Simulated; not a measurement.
# O5HoBaCo2, PBE: a self-consistent calculation at fixed positions

Program: an electronic-structure code (development build), plane waves with its own PAW datasets. The cell is a known structure type with other elements put in, then strained and with its atoms displaced. It was generated, and needn't be a real material.

## Input

Lengths are in Å, energies in eV and positions fractional. Keys for the starting density, mixing and convergence are left out.

```yaml
crystal:
  lattice:
    - [4.016101, 0.012394, -0.03098]
    - [0.012299, 3.96893, -0.03172]
    - [-0.058917, -0.060793, 7.695329]
  atoms:
    - { symbol: O, position: [0.974477, 0.9911, 0.496953] }
    - { symbol: O, position: [0.535943, 0.011879, 0.2087] }
    - { symbol: O, position: [0.4692, 0.023884, 0.793219] }
    - { symbol: O, position: [0.997932, 0.541803, 0.201057] }
    - { symbol: O, position: [0.036168, 0.437153, 0.78967] }
    - { symbol: Ho, position: [0.517131, 0.53789, 0.992186] }
    - { symbol: Ba, position: [0.541661, 0.503513, 0.485905] }
    - { symbol: Co, position: [0.954831, 0.029542, 0.240874] }
    - { symbol: Co, position: [0.01728, 0.996273, 0.777819] }
kpoints:
  mp_grid: { grid: [5, 5, 3], shift: [0.5, 0.5, 0.0] }
magnetization:
  spin_polarized: false
scf:
  occupations: { method: fermi_dirac }
  lower_state_search: "off"
hamiltonian:
  pseudopotentials: { kind: paw }
  xc: pbe
basis:
  ecutwfc: 420
```

## Result

- Free energy: -30358.8440 eV per cell, -3373.2049 eV per atom (its zero depends on the PAW datasets)
- Energy extrapolated to zero smearing: -30358.3908 eV per cell
- Valence electrons: 95
- k-points at the start of the run: 38
- Spin: not polarised

Electrons near each atom are the smooth valence density's integral over a sphere (radii in Å: O 0.95, Ho 1.40, Ba 1.40, Co 1.39). The spheres may overlap, only waves up to 11 Å⁻¹ are summed, and the values aren't ionic charges.

| Atom | Electrons |
|---|---|
| O 1 | 5.58 |
| O 2 | 5.68 |
| O 3 | 5.62 |
| O 4 | 5.60 |
| O 5 | 5.65 |
| Ho 6 | 18.82 |
| Ba 7 | 7.41 |
| Co 8 | 17.36 |
| Co 9 | 17.22 |

Long-wave Fourier components of the smooth valence density, as its integral over the cell times exp(-iG·r), in electrons:

| h k l | d, Å | Re | Im |
|---|---|---|---|
| 0 0 1 | 7.694 | 15.1 | -0.03 |
| 1 0 0 | 4.016 | 11.7 | 5.39 |
| 0 1 0 | 3.969 | 12.7 | 0.11 |
| 0 0 2 | 3.847 | -18.4 | 5.39 |
| 1 0 -1 | 3.583 | -20.6 | -0.38 |
| 0 1 -1 | 3.550 | -12.4 | 2.98 |
| 1 0 1 | 3.538 | -3.86 | -0.84 |
| 0 1 1 | 3.505 | -11.4 | 2.43 |
| 1 1 0 | 2.831 | 26.7 | -2.75 |
| 1 -1 0 | 2.814 | 26.9 | 5.86 |
| 1 0 -2 | 2.799 | -35.9 | 0.77 |
| 0 1 -2 | 2.784 | -35.4 | 4.87 |
| 1 0 2 | 2.757 | -31.7 | 1.95 |
| 0 1 2 | 2.741 | -33.2 | 8.31 |

This state isn't known to be the ground state.
